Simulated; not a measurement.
# Pd4Hg2Se6, a composed functional: a self-consistent calculation at fixed positions

Program: an electronic-structure code (development build), plane waves with its own PAW datasets. The cell is a known structure type with other elements put in, at an estimated volume. It was generated, and needn't be a real material.

## Input

Lengths are in Å, energies in eV and positions fractional. Keys for the starting density, mixing and convergence are left out.

```yaml
crystal:
  lattice:
    - [7.356768, 0.0, 0.0]
    - [0.0, 7.356768, 0.0]
    - [0.0, 0.0, 5.302035]
  atoms:
    - { symbol: Pd, position: [0.0, 0.0, 0.0] }
    - { symbol: Pd, position: [0.5, 0.0, 0.0] }
    - { symbol: Pd, position: [0.0, 0.5, 0.0] }
    - { symbol: Pd, position: [0.5, 0.5, 0.0] }
    - { symbol: Hg, position: [0.33333, 0.66667, 0.3507] }
    - { symbol: Hg, position: [0.66667, 0.33333, 0.6493] }
    - { symbol: Se, position: [0.8196, 0.1804, 0.2492] }
    - { symbol: Se, position: [0.8196, 0.6392, 0.2492] }
    - { symbol: Se, position: [0.3608, 0.1804, 0.2492] }
    - { symbol: Se, position: [0.1804, 0.8196, 0.7508] }
    - { symbol: Se, position: [0.6392, 0.8196, 0.7508] }
    - { symbol: Se, position: [0.1804, 0.3608, 0.7508] }
kpoints:
  mp_grid: { grid: [3, 3, 4], shift: [0.0, 0.0, 0.0] }
magnetization:
  spin_polarized: false
scf:
  occupations: { method: tetrahedron }
  lower_state_search: "off"
hamiltonian:
  pseudopotentials: { kind: paw }
  xc: { exchange: { b88: 0.55, pbe: 0.45 }, correlation: lda }
basis:
  ecutwfc: 420
```

## Result

- Free energy: -89076.0351 eV per cell, -7423.0029 eV per atom (its zero depends on the PAW datasets)
- Valence electrons: 208
- k-points at the start of the run: 14
- Spin: not polarised

Electrons near each atom are the smooth valence density's integral over a sphere (radii in Å: Pd 1.40, Hg 1.40, Se 1.40). The spheres may overlap, only waves up to 11 Å⁻¹ are summed, and the values aren't ionic charges.

| Atom | Electrons |
|---|---|
| Pd 1 | 17.31 |
| Pd 2 | 17.71 |
| Pd 3 | 17.71 |
| Pd 4 | 17.17 |
| Hg 5 | 18.58 |
| Hg 6 | 18.58 |
| Se 7 | 15.01 |
| Se 8 | 15.15 |
| Se 9 | 15.15 |
| Se 10 | 15.01 |
| Se 11 | 15.15 |
| Se 12 | 15.15 |

Long-wave Fourier components of the smooth valence density, as its integral over the cell times exp(-iG·r), in electrons:

| h k l | d, Å | Re | Im |
|---|---|---|---|
| 0 1 0 | 7.357 | -12.2 | 0.00 |
| 1 0 0 | 7.357 | -12.2 | 0.00 |
| 0 0 1 | 5.302 | 42.2 | 0.00 |
| 1 1 0 | 5.202 | 7.87 | 0.00 |
| 1 -1 0 | 5.202 | -11.0 | 0.00 |
| 0 1 1 | 4.301 | 3.87 | 0.00 |
| 0 1 -1 | 4.301 | 14.5 | 0.00 |
| 1 0 1 | 4.301 | 14.5 | 0.00 |
| 1 0 -1 | 4.301 | 3.87 | 0.00 |
| 1 1 1 | 3.713 | -17.2 | 0.00 |
| 1 1 -1 | 3.713 | -17.2 | 0.00 |
| 1 -1 1 | 3.713 | 3.26 | 0.00 |
| 1 -1 -1 | 3.713 | 13.7 | 0.00 |
| 0 2 0 | 3.678 | 3.32 | 0.00 |

This state isn't known to be the ground state.
